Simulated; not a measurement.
# Ru4Ho2Si4, PBE: a self-consistent calculation at fixed positions

Program: an electronic-structure code (development build), plane waves with its own PAW datasets. The cell matches entry 1539434 of the Crystallography Open Database, at 1.018 times its volume per atom.

## Input

Lengths are in Å, energies in eV and positions fractional. Keys for the starting density, mixing and convergence are left out.

```yaml
crystal:
  lattice:
    - [0.0, 0.0, 9.56275399]
    - [4.14862165, 0.0, 0.0]
    - [0.0, 4.14862165, 0.0]
  atoms:
    - { symbol: Ru, position: [0.25, 0.0, 0.5], spin: 2.0 }
    - { symbol: Ru, position: [0.75, 0.5, 0.0], spin: 2.0 }
    - { symbol: Ru, position: [0.25, 0.5, 0.0], spin: 2.0 }
    - { symbol: Ru, position: [0.75, 0.0, 0.5], spin: 2.0 }
    - { symbol: Ho, position: [0.0, 0.0, 0.0], spin: 4.0 }
    - { symbol: Ho, position: [0.5, 0.5, 0.5], spin: 4.0 }
    - { symbol: Si, position: [0.375, 0.0, 0.0], spin: 0.0 }
    - { symbol: Si, position: [0.875, 0.5, 0.5], spin: 0.0 }
    - { symbol: Si, position: [0.125, 0.5, 0.5], spin: 0.0 }
    - { symbol: Si, position: [0.625, 0.0, 0.0], spin: 0.0 }
kpoints:
  mp_grid: { grid: [2, 4, 4], shift: [0.0, 0.0, 0.0] }
magnetization:
  spin_polarized: true
scf:
  occupations: { method: gaussian, width: 0.0291 }
hamiltonian:
  pseudopotentials: { kind: paw }
  xc: pbe
basis:
  ecutwfc: 420
```

## Result

- Free energy: -48704.8901 eV per cell, -4870.4890 eV per atom (its zero depends on the PAW datasets)
- Energy extrapolated to zero smearing: -48704.8851 eV per cell
- Valence electrons: 122
- k-points at the start of the run: 20 (the crystal's symmetry wasn't imposed)
- Spin: collinear
- Total spin moment of the cell: about 7.5 μB

Electrons near each atom are the smooth valence density's integral over a sphere (radii in Å: Ru 1.40, Ho 1.40, Si 1.40). The spheres may overlap, only waves up to 11 Å⁻¹ are summed, and the values aren't ionic charges. The spin moments are the program's own, from other spheres that don't overlap.

| Atom | Electrons | Spin moment, μB |
|---|---|---|
| Ru 1 | 15.46 | 0.03 |
| Ru 2 | 15.46 | 0.01 |
| Ru 3 | 15.46 | 0.01 |
| Ru 4 | 15.46 | 0.03 |
| Ho 5 | 18.84 | 3.70 |
| Ho 6 | 18.84 | 3.70 |
| Si 7 | 4.00 | 0.00 |
| Si 8 | 4.00 | 0.00 |
| Si 9 | 4.00 | 0.00 |
| Si 10 | 4.00 | 0.00 |

Long-wave Fourier components of the smooth valence density, as its integral over the cell times exp(-iG·r), in electrons:

| h k l | d, Å | Re | Im |
|---|---|---|---|
| 2 0 0 | 4.781 | -17.9 | 0.00 |
| 1 0 1 | 3.806 | 25.9 | 0.00 |
| 1 0 -1 | 3.806 | 25.9 | 0.00 |
| 1 1 0 | 3.806 | 25.9 | 0.00 |
| 1 -1 0 | 3.806 | 25.9 | 0.00 |
| 0 1 1 | 2.933 | -7.33 | 0.00 |
| 0 1 -1 | 2.933 | -7.33 | 0.00 |
| 3 0 1 | 2.528 | 25.3 | 0.00 |
| 3 0 -1 | 2.528 | 25.3 | 0.00 |
| 3 1 0 | 2.528 | 25.3 | 0.00 |
| 3 -1 0 | 2.528 | 25.3 | 0.00 |
| 2 1 1 | 2.500 | 55.1 | 0.00 |
| 2 1 -1 | 2.500 | 55.1 | 0.00 |
| 2 -1 1 | 2.500 | 55.1 | 0.00 |

This state isn't known to be the ground state. An open f shell has many self-consistent states, and a run often ends in a higher one.
